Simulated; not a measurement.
# Zr6Al2Zn, PBE: a self-consistent calculation at fixed positions

Program: an electronic-structure code (development build), plane waves with its own PAW datasets. The cell is disordered. It was generated, and needn't be a real material.

## Input

Lengths are in Å, energies in eV and positions fractional. Keys for the starting density, mixing and convergence are left out.

```yaml
crystal:
  lattice:
    - [5.742364, 0.812396, -1.124204]
    - [0.504341, 5.848215, 0.4891]
    - [-0.424235, 1.342139, 6.673107]
  atoms:
    - { symbol: Zr, position: [0.235314, 0.172352, 0.639519] }
    - { symbol: Zr, position: [0.102776, 0.73744, 0.513706] }
    - { symbol: Zr, position: [0.798747, 0.992155, 0.751163] }
    - { symbol: Al, position: [0.756651, 0.423884, 0.442147] }
    - { symbol: Al, position: [0.666132, 0.573377, 0.724689] }
    - { symbol: Zn, position: [0.463483, 0.937179, 0.404162] }
    - { symbol: Zr, position: [0.081165, 0.476209, 0.160081] }
    - { symbol: Zr, position: [0.523853, 0.737377, 0.03926] }
    - { symbol: Zr, position: [0.539281, 0.233358, 0.04537] }
kpoints:
  mp_grid: { grid: [3, 4, 3], shift: [0.0, 0.0, 0.5] }
magnetization:
  spin_polarized: false
scf:
  occupations: { method: fermi_dirac }
  lower_state_search: "off"
hamiltonian:
  pseudopotentials: { kind: paw }
  xc: pbe
basis:
  ecutwfc: 420
```

## Result

- Free energy: -29494.2999 eV per cell, -3277.1444 eV per atom (its zero depends on the PAW datasets)
- Energy extrapolated to zero smearing: -29494.1224 eV per cell
- Valence electrons: 90
- k-points at the start of the run: 19
- Spin: not polarised

Electrons near each atom are the smooth valence density's integral over a sphere (radii in Å: Zr 1.40, Al 1.40, Zn 1.40). The spheres may overlap, only waves up to 11 Å⁻¹ are summed, and the values aren't ionic charges.

| Atom | Electrons |
|---|---|
| Zr 1 | 10.13 |
| Zr 2 | 9.91 |
| Zr 3 | 10.06 |
| Al 4 | 2.27 |
| Al 5 | 2.27 |
| Zn 6 | 11.45 |
| Zr 7 | 9.89 |
| Zr 8 | 10.14 |
| Zr 9 | 10.03 |

Long-wave Fourier components of the smooth valence density, as its integral over the cell times exp(-iG·r), in electrons:

| h k l | d, Å | Re | Im |
|---|---|---|---|
| 0 0 1 | 6.279 | -2.93 | 0.04 |
| 1 0 0 | 5.532 | -10.3 | -5.81 |
| 0 1 0 | 5.441 | 10.5 | 4.21 |
| 0 1 1 | 5.015 | -8.05 | 6.22 |
| 1 0 -1 | 4.924 | -5.94 | 5.54 |
| 1 1 0 | 4.574 | -15.3 | 4.86 |
| 1 1 1 | 3.764 | -1.92 | 10.7 |
| 1 -1 -1 | 3.669 | 4.23 | -9.06 |
| 1 0 1 | 3.655 | -14.0 | 16.8 |
| 1 1 -1 | 3.634 | 7.29 | -4.00 |
| 0 1 -1 | 3.569 | -15.3 | -16.0 |
| 1 -1 0 | 3.428 | -10.5 | 3.30 |
| 0 1 2 | 3.219 | -10.1 | 18.3 |
| 1 0 -2 | 3.154 | -5.94 | 2.12 |

This state isn't known to be the ground state.
